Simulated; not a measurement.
# N2Ag2O2C2, a composed functional: a self-consistent calculation at fixed positions

Program: an electronic-structure code (development build), plane waves with its own PAW datasets. The cell is strained, with displaced atoms. It was generated, and needn't be a real material.

## Input

Lengths are in Å, energies in eV and positions fractional. Keys for the starting density, mixing and convergence are left out.

```yaml
crystal:
  lattice:
    - [5.295527, 0.004944, -0.018604]
    - [0.005757, 6.145805, -0.050245]
    - [-0.011612, -0.026936, 3.297347]
  atoms:
    - { symbol: "N", position: [0.782357, 0.247226, 0.212553] }
    - { symbol: "N", position: [0.206034, 0.7528, 0.783911] }
    - { symbol: Ag, position: [0.000654, 0.000395, 0.019454] }
    - { symbol: Ag, position: [0.007712, 0.507456, 0.008762] }
    - { symbol: O, position: [0.378385, 0.252115, 0.452359] }
    - { symbol: O, position: [0.613845, 0.751299, 0.567164] }
    - { symbol: C, position: [0.583639, 0.251563, 0.322838] }
    - { symbol: C, position: [0.423807, 0.752217, 0.674775] }
kpoints:
  mp_grid: { grid: [4, 3, 6], shift: [0.5, 0.5, 0.0] }
magnetization:
  spin_polarized: false
scf:
  occupations: { method: fermi_dirac }
  lower_state_search: "off"
hamiltonian:
  pseudopotentials: { kind: paw }
  xc:
    exchange: { pbe: { weight: 1.0, kappa: 1.199, mu: 0.2032 } }
    correlation: pbe
basis:
  ecutwfc: 420
```

## Result

- Free energy: -17564.0936 eV per cell, -2195.5117 eV per atom (its zero depends on the PAW datasets)
- Energy extrapolated to zero smearing: -17564.0936 eV per cell
- Valence electrons: 68
- k-points at the start of the run: 36
- Spin: not polarised

Electrons near each atom are the smooth valence density's integral over a sphere (radii in Å: N 1.02, Ag 1.40, O 0.95, C 1.06). The spheres may overlap, only waves up to 11 Å⁻¹ are summed, and the values aren't ionic charges.

| Atom | Electrons |
|---|---|
| N 1 | 5.68 |
| N 2 | 5.50 |
| Ag 3 | 18.26 |
| Ag 4 | 18.19 |
| O 5 | 6.04 |
| O 6 | 6.24 |
| C 7 | 6.06 |
| C 8 | 6.24 |

Long-wave Fourier components of the smooth valence density, as its integral over the cell times exp(-iG·r), in electrons:

| h k l | d, Å | Re | Im |
|---|---|---|---|
| 0 1 0 | 6.145 | 0.17 | 0.72 |
| 1 0 0 | 5.295 | 21.4 | -0.90 |
| 1 1 0 | 4.015 | 3.80 | 1.49 |
| 1 -1 0 | 4.008 | -3.65 | -0.07 |
| 0 0 1 | 3.297 | 17.5 | -1.84 |
| 0 2 0 | 3.073 | 5.25 | -0.98 |
| 0 1 -1 | 2.925 | 13.3 | 1.39 |
| 0 1 1 | 2.886 | -13.1 | -0.13 |
| 1 0 -1 | 2.808 | 25.8 | 2.04 |
| 1 0 1 | 2.790 | 37.2 | -2.62 |
| 1 2 0 | 2.660 | 31.1 | -1.96 |
| 1 -2 0 | 2.656 | 30.6 | 0.71 |
| 2 0 0 | 2.648 | 19.9 | -1.64 |
| 1 1 -1 | 2.568 | 1.82 | 2.21 |

This state isn't known to be the ground state.
